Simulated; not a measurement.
# Tb2Ni2Mg3, a composed functional: a self-consistent calculation at fixed positions

Program: an electronic-structure code (development build), plane waves with its own PAW datasets. The cell is strained, with displaced atoms. It was generated, and needn't be a real material.

## Input

Lengths are in Å, energies in eV and positions fractional. Keys for the starting density, mixing and convergence are left out.

```yaml
crystal:
  lattice:
    - [4.107187, 0.00683, -0.053437]
    - [2.035394, -10.731334, 0.016584]
    - [0.049133, 0.014943, -3.688955]
  atoms:
    - { symbol: Tb, position: [0.185088, 0.646909, 0.990498] }
    - { symbol: Tb, position: [0.892478, 0.331498, 0.998973] }
    - { symbol: Ni, position: [0.302383, 0.410955, 0.48926] }
    - { symbol: Ni, position: [0.770246, 0.58884, 0.510877] }
    - { symbol: Mg, position: [0.444718, 0.162638, 0.535025] }
    - { symbol: Mg, position: [0.576828, 0.847266, 0.457839] }
    - { symbol: Mg, position: [0.056481, 0.982429, 0.013718] }
kpoints:
  mp_grid: { grid: [5, 2, 5], shift: [0.0, 0.5, 0.5] }
magnetization:
  spin_polarized: false
scf:
  occupations: { method: fermi_dirac, width: 0.0296 }
  lower_state_search: "off"
hamiltonian:
  pseudopotentials: { kind: paw }
  xc: { exchange: { rpbe: 0.18, b88: 0.82 }, correlation: pbe }
basis:
  ecutwfc: 420
```

## Result

- Free energy: -37404.0645 eV per cell, -5343.4378 eV per atom (its zero depends on the PAW datasets)
- Energy extrapolated to zero smearing: -37404.0216 eV per cell
- Valence electrons: 104
- k-points at the start of the run: 25
- Spin: not polarised

Electrons near each atom are the smooth valence density's integral over a sphere (radii in Å: Tb 1.40, Ni 1.38, Mg 1.40). The spheres may overlap, only waves up to 11 Å⁻¹ are summed, and the values aren't ionic charges.

| Atom | Electrons |
|---|---|
| Tb 1 | 16.91 |
| Tb 2 | 16.88 |
| Ni 3 | 17.50 |
| Ni 4 | 17.51 |
| Mg 5 | 8.90 |
| Mg 6 | 8.86 |
| Mg 7 | 8.82 |

Long-wave Fourier components of the smooth valence density, as its integral over the cell times exp(-iG·r), in electrons:

| h k l | d, Å | Re | Im |
|---|---|---|---|
| 0 1 0 | 10.734 | -29.5 | -0.63 |
| 0 2 0 | 5.367 | 3.32 | 0.65 |
| 1 0 0 | 4.035 | 6.45 | -5.23 |
| 1 1 0 | 4.031 | -9.66 | 0.81 |
| 0 0 1 | 3.688 | -10.4 | -0.11 |
| 0 3 0 | 3.578 | 20.8 | 9.12 |
| 1 -1 0 | 3.566 | -2.97 | 0.56 |
| 1 2 0 | 3.557 | 6.68 | -3.91 |
| 0 1 -1 | 3.496 | 8.50 | 1.65 |
| 0 1 1 | 3.479 | 11.5 | -1.24 |
| 0 2 -1 | 3.051 | -14.4 | 0.91 |
| 0 2 1 | 3.028 | -3.18 | -0.87 |
| 1 -2 0 | 2.972 | 1.96 | -2.26 |
| 1 3 0 | 2.963 | 9.08 | 3.35 |

This state isn't known to be the ground state.
